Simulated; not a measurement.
# Ge2Li2Ga, a composed functional: a self-consistent calculation at fixed positions

Program: an electronic-structure code (development build), plane waves with its own PAW datasets. The cell is a crystal's, with a point defect. It was generated, and needn't be a real material.

## Input

Lengths are in Å, energies in eV and positions fractional. Keys for the starting density, mixing and convergence are left out.

```yaml
crystal:
  lattice:
    - [-3.059512, 6.133187, 3.066117]
    - [3.101621, 0.020665, 3.066897]
    - [3.128094, 3.103788, -0.005807]
  atoms:
    - { symbol: Ge, position: [0.292702, 0.755626, 0.483177] }
    - { symbol: Ge, position: [0.744048, 0.267717, 0.451544] }
    - { symbol: Li, position: [0.988802, 0.028488, 0.995228] }
    - { symbol: Li, position: [0.512138, 0.480189, 0.981189] }
    - { symbol: Ga, position: [0.61191, 0.895304, 0.283297] }
kpoints:
  mp_grid: { grid: [2, 3, 3], shift: [0, 0, 0] }
magnetization:
  spin_polarized: false
scf:
  occupations: { method: fermi_dirac }
hamiltonian:
  pseudopotentials: { kind: paw }
  xc:
    exchange: pbe
    correlation: pbe
    exx: [{ coeff: 0.175, omega: 0.737 }, { coeff: 0.056 }]
basis:
  ecutwfc: 420
```

## Result

The hybrid ran on the mesh above. Its free energy and density were then corrected to a 3×5×5 mesh, by adding the change that a PBE run showed between the two meshes.

- Free energy: -12782.7553 eV per cell, -2556.5511 eV per atom (its zero depends on the PAW datasets)
- Valence electrons: 47
- k-points at the start of the run: 10
- Spin: not polarised

Electrons near each atom are the smooth valence density's integral over a sphere (radii in Å: Ge 1.40, Li 1.40, Ga 1.40). The spheres may overlap, only waves up to 11 Å⁻¹ are summed, and the values aren't ionic charges.

| Atom | Electrons |
|---|---|
| Ge 1 | 12.69 |
| Ge 2 | 12.76 |
| Li 3 | 2.39 |
| Li 4 | 2.75 |
| Ga 5 | 12.30 |

Long-wave Fourier components of the smooth valence density, as its integral over the cell times exp(-iG·r), in electrons:

| h k l | d, Å | Re | Im |
|---|---|---|---|
| 1 0 0 | 7.086 | -13.1 | 8.57 |
| 0 1 1 | 3.750 | 3.06 | -10.1 |
| 1 0 1 | 3.734 | 13.3 | 6.75 |
| 0 1 0 | 3.702 | 7.07 | 5.55 |
| 0 0 1 | 3.584 | -18.7 | -13.7 |
| 1 1 1 | 3.575 | -14.2 | 9.52 |
| 1 -1 0 | 3.544 | -18.9 | 10.6 |
| 2 0 0 | 3.543 | -13.9 | -5.16 |
| 1 -1 -1 | 3.104 | 14.0 | -8.75 |
| 2 0 1 | 3.080 | 12.3 | 0.20 |
| 1 1 0 | 3.070 | 13.4 | -3.29 |
| 1 0 -1 | 2.842 | -3.25 | -7.68 |
| 2 1 1 | 2.826 | -0.58 | -5.87 |
| 2 -1 0 | 2.816 | 1.98 | -7.63 |

This state isn't known to be the ground state.
